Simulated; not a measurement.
# Mn6Au2O2, PBE +U: a self-consistent calculation at fixed positions

Program: an electronic-structure code (development build), plane waves with its own PAW datasets. The cell is a known structure type with other elements put in, at an estimated volume. It was generated, and needn't be a real material.

## Input

Lengths are in Å, energies in eV and positions fractional. Keys for the starting density, mixing and convergence are left out.

```yaml
crystal:
  lattice:
    - [4.08303557, 0.0, 0.0]
    - [0.0, 4.08303557, 0.0]
    - [0.0, 0.0, 8.16607115]
  atoms:
    - { symbol: Mn, position: [0.5, 0.5, 0.0] }
    - { symbol: Mn, position: [0.5, 0.5, 0.5] }
    - { symbol: Mn, position: [0.0, 0.5, 0.25] }
    - { symbol: Mn, position: [0.0, 0.5, 0.75] }
    - { symbol: Mn, position: [0.5, 0.0, 0.25] }
    - { symbol: Mn, position: [0.5, 0.0, 0.75] }
    - { symbol: Au, position: [0.0, 0.0, 0.0] }
    - { symbol: Au, position: [0.0, 0.0, 0.5] }
    - { symbol: O, position: [0.5, 0.5, 0.25] }
    - { symbol: O, position: [0.5, 0.5, 0.75] }
kpoints:
  mp_grid: { grid: [5, 5, 3], shift: [0.0, 0.0, 0.5] }
magnetization:
  spin_polarized: true
scf:
  occupations: { method: fermi_dirac }
hamiltonian:
  pseudopotentials: { kind: paw }
  xc: pbe
  hubbard:
    projectors: all-electron-ortho-atomic
    sites: [{ species: Mn, l: d, u_eff: 4.21 }]
basis:
  ecutwfc: 420
```

## Result

- Free energy: -50816.5466 eV per cell, -5081.6547 eV per atom (its zero depends on the PAW datasets)
- Energy extrapolated to zero smearing: -50816.4893 eV per cell
- Valence electrons: 140
- k-points at the start of the run: 38 (the crystal's symmetry wasn't imposed)
- Spin: collinear
- Total spin moment of the cell: about 0.0 μB

Electrons near each atom are the smooth valence density's integral over a sphere (radii in Å: Mn 1.40, Au 1.40, O 0.95). The spheres may overlap, only waves up to 11 Å⁻¹ are summed, and the values aren't ionic charges. The spin moments are the program's own, from other spheres that don't overlap.

| Atom | Electrons | Spin moment, μB |
|---|---|---|
| Mn 1 | 14.37 | -3.85 |
| Mn 2 | 14.37 | 3.85 |
| Mn 3 | 14.36 | 3.87 |
| Mn 4 | 14.36 | -3.87 |
| Mn 5 | 14.36 | -3.87 |
| Mn 6 | 14.36 | 3.87 |
| Au 7 | 17.99 | -0.02 |
| Au 8 | 17.99 | 0.02 |
| O 9 | 5.85 | 0.00 |
| O 10 | 5.85 | 0.00 |

Long-wave Fourier components of the smooth valence density, as its integral over the cell times exp(-iG·r), in electrons:

| h k l | d, Å | Re | Im |
|---|---|---|---|
| 0 0 2 | 4.083 | -5.01 | 0.00 |
| 0 1 0 | 4.083 | -5.03 | 0.00 |
| 1 0 0 | 4.083 | -5.03 | 0.00 |
| 0 1 2 | 2.887 | 11.0 | 0.00 |
| 0 1 -2 | 2.887 | 11.0 | 0.00 |
| 1 0 2 | 2.887 | 11.0 | 0.00 |
| 1 0 -2 | 2.887 | 11.0 | 0.00 |
| 1 1 0 | 2.887 | 11.0 | 0.00 |
| 1 -1 0 | 2.887 | 11.0 | 0.00 |
| 1 1 2 | 2.357 | 62.8 | 0.00 |
| 1 1 -2 | 2.357 | 62.8 | 0.00 |
| 1 -1 2 | 2.357 | 62.8 | 0.00 |
| 1 -1 -2 | 2.357 | 62.8 | 0.00 |
| 0 0 4 | 2.042 | 67.0 | 0.00 |

This state isn't known to be the ground state.
